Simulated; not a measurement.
# GaTiO3, r2SCAN: a self-consistent calculation at fixed positions

Program: an electronic-structure code (development build), plane waves with its own PAW datasets. The cell is a known structure type with other elements put in, at an estimated volume. It was generated, and needn't be a real material.

## Input

Lengths are in Å, energies in eV and positions fractional. Keys for the starting density, mixing and convergence are left out.

```yaml
crystal:
  lattice:
    - [-3.65601052, 0.0, 0.0]
    - [0.0, -2.59723395, 2.60319005]
    - [0.0, 2.59723395, 2.60319005]
  atoms:
    - { symbol: Ga, position: [0.0, 0.0, 0.0] }
    - { symbol: Ti, position: [0.5, 0.51, 0.51] }
    - { symbol: O, position: [0.0, 0.49, 0.49] }
    - { symbol: O, position: [0.5, 0.984, 0.49] }
    - { symbol: O, position: [0.5, 0.49, 0.984] }
kpoints:
  mp_grid: { grid: [5, 5, 5], shift: [0.0, 0.5, 0.5] }
magnetization:
  spin_polarized: false
scf:
  occupations: { method: methfessel_paxton, width: 0.0768 }
  lower_state_search: "off"
hamiltonian:
  pseudopotentials: { kind: paw }
  xc: r2scan
basis:
  ecutwfc: 500
```

## Result

- Free energy: -8001.9705 eV per cell, -1600.3941 eV per atom (its zero depends on the PAW datasets)
- Energy extrapolated to zero smearing: -8001.9706 eV per cell
- Valence electrons: 43
- k-points at the start of the run: 27
- Spin: not polarised

Electrons near each atom are the smooth valence density's integral over a sphere (radii in Å: Ga 1.40, Ti 1.40, O 0.95). The spheres may overlap, only waves up to 11 Å⁻¹ are summed, and the values aren't ionic charges.

| Atom | Electrons |
|---|---|
| Ga 1 | 11.53 |
| Ti 2 | 13.49 |
| O 3 | 5.85 |
| O 4 | 5.85 |
| O 5 | 5.85 |

Long-wave Fourier components of the smooth valence density, as its integral over the cell times exp(-iG·r), in electrons:

| h k l | d, Å | Re | Im |
|---|---|---|---|
| 0 0 1 | 3.677 | -3.41 | 0.41 |
| 0 1 0 | 3.677 | -3.41 | 0.41 |
| 1 0 0 | 3.656 | -3.39 | 0.00 |
| 0 1 1 | 2.603 | 10.6 | -1.64 |
| 0 1 -1 | 2.597 | 10.6 | 0.00 |
| 1 0 1 | 2.593 | 10.6 | -0.82 |
| 1 0 -1 | 2.593 | 10.6 | 0.82 |
| 1 1 0 | 2.593 | 10.6 | -0.82 |
| 1 -1 0 | 2.593 | 10.6 | 0.82 |
| 1 1 1 | 2.121 | 12.0 | 2.17 |
| 1 -1 -1 | 2.121 | 12.0 | -2.17 |
| 1 1 -1 | 2.117 | 12.1 | 0.00 |
| 1 -1 1 | 2.117 | 12.1 | 0.00 |
| 0 0 2 | 1.839 | 18.8 | 0.71 |

This state isn't known to be the ground state.
